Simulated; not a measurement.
# Ag2Cu2Se4, PBE +U: a self-consistent calculation at fixed positions

Program: an electronic-structure code (development build), plane waves with its own PAW datasets. The cell is a known structure type with other elements put in, at an estimated volume. It was generated, and needn't be a real material.

## Input

Lengths are in Å, energies in eV and positions fractional. Keys for the starting density, mixing and convergence are left out.

```yaml
crystal:
  lattice:
    - [0.0, 5.913422, 0.0]
    - [5.913422, 0.0, 0.0]
    - [2.956711, 2.956711, -5.370052]
  atoms:
    - { symbol: Ag, position: [0.0, 0.0, 0.0] }
    - { symbol: Ag, position: [0.75, 0.25, 0.5] }
    - { symbol: Cu, position: [0.5, 0.5, 0.0], spin: 1.0 }
    - { symbol: Cu, position: [0.25, 0.75, 0.5], spin: 1.0 }
    - { symbol: Se, position: [0.375, 0.4133, 0.75] }
    - { symbol: Se, position: [0.5867, 0.125, 0.25] }
    - { symbol: Se, position: [0.875, 0.8367, 0.75] }
    - { symbol: Se, position: [0.1633, 0.625, 0.25] }
kpoints:
  mp_grid: { grid: [4, 4, 4], shift: [0.0, 0.0, 0.0] }
magnetization:
  spin_polarized: true
scf:
  occupations: { method: fermi_dirac }
hamiltonian:
  pseudopotentials: { kind: paw }
  xc: pbe
  hubbard:
    sites: [{ species: Cu, l: d, u_eff: 1.67 }]
    projectors: all-electron-ortho-atomic
basis:
  ecutwfc: 420
```

## Result

- Free energy: -50307.5433 eV per cell, -6288.4429 eV per atom (its zero depends on the PAW datasets)
- Energy extrapolated to zero smearing: -50307.4381 eV per cell
- Valence electrons: 140
- k-points at the start of the run: 13
- Spin: collinear, with every site's spin moment under 0.01 μB

Electrons near each atom are the smooth valence density's integral over a sphere (radii in Å: Ag 1.40, Cu 1.40, Se 1.40). The spheres may overlap, only waves up to 11 Å⁻¹ are summed, and the values aren't ionic charges.

| Atom | Electrons |
|---|---|
| Ag 1 | 18.01 |
| Ag 2 | 18.01 |
| Cu 3 | 18.69 |
| Cu 4 | 18.69 |
| Se 5 | 14.99 |
| Se 6 | 14.99 |
| Se 7 | 14.99 |
| Se 8 | 14.99 |

Long-wave Fourier components of the smooth valence density, as its integral over the cell times exp(-iG·r), in electrons:

| h k l | d, Å | Re | Im |
|---|---|---|---|
| 0 1 0 | 5.180 | -5.49 | 5.49 |
| 0 1 1 | 5.180 | -5.49 | -5.49 |
| 1 0 0 | 5.180 | -5.49 | -5.49 |
| 1 0 1 | 5.180 | -5.49 | 5.49 |
| 1 1 0 | 3.299 | 57.0 | 44.6 |
| 1 1 2 | 3.299 | 57.0 | -44.6 |
| 1 -1 1 | 3.299 | 57.0 | 44.6 |
| 1 -1 -1 | 3.299 | 57.0 | -44.6 |
| 0 1 2 | 3.062 | 1.84 | -1.84 |
| 0 1 -1 | 3.062 | 1.84 | 1.84 |
| 1 0 2 | 3.062 | 1.84 | 1.84 |
| 1 0 -1 | 3.062 | 1.84 | -1.84 |
| 0 2 1 | 2.957 | 13.3 | 0.00 |
| 2 0 1 | 2.957 | 13.3 | 0.00 |

This state isn't known to be the ground state.
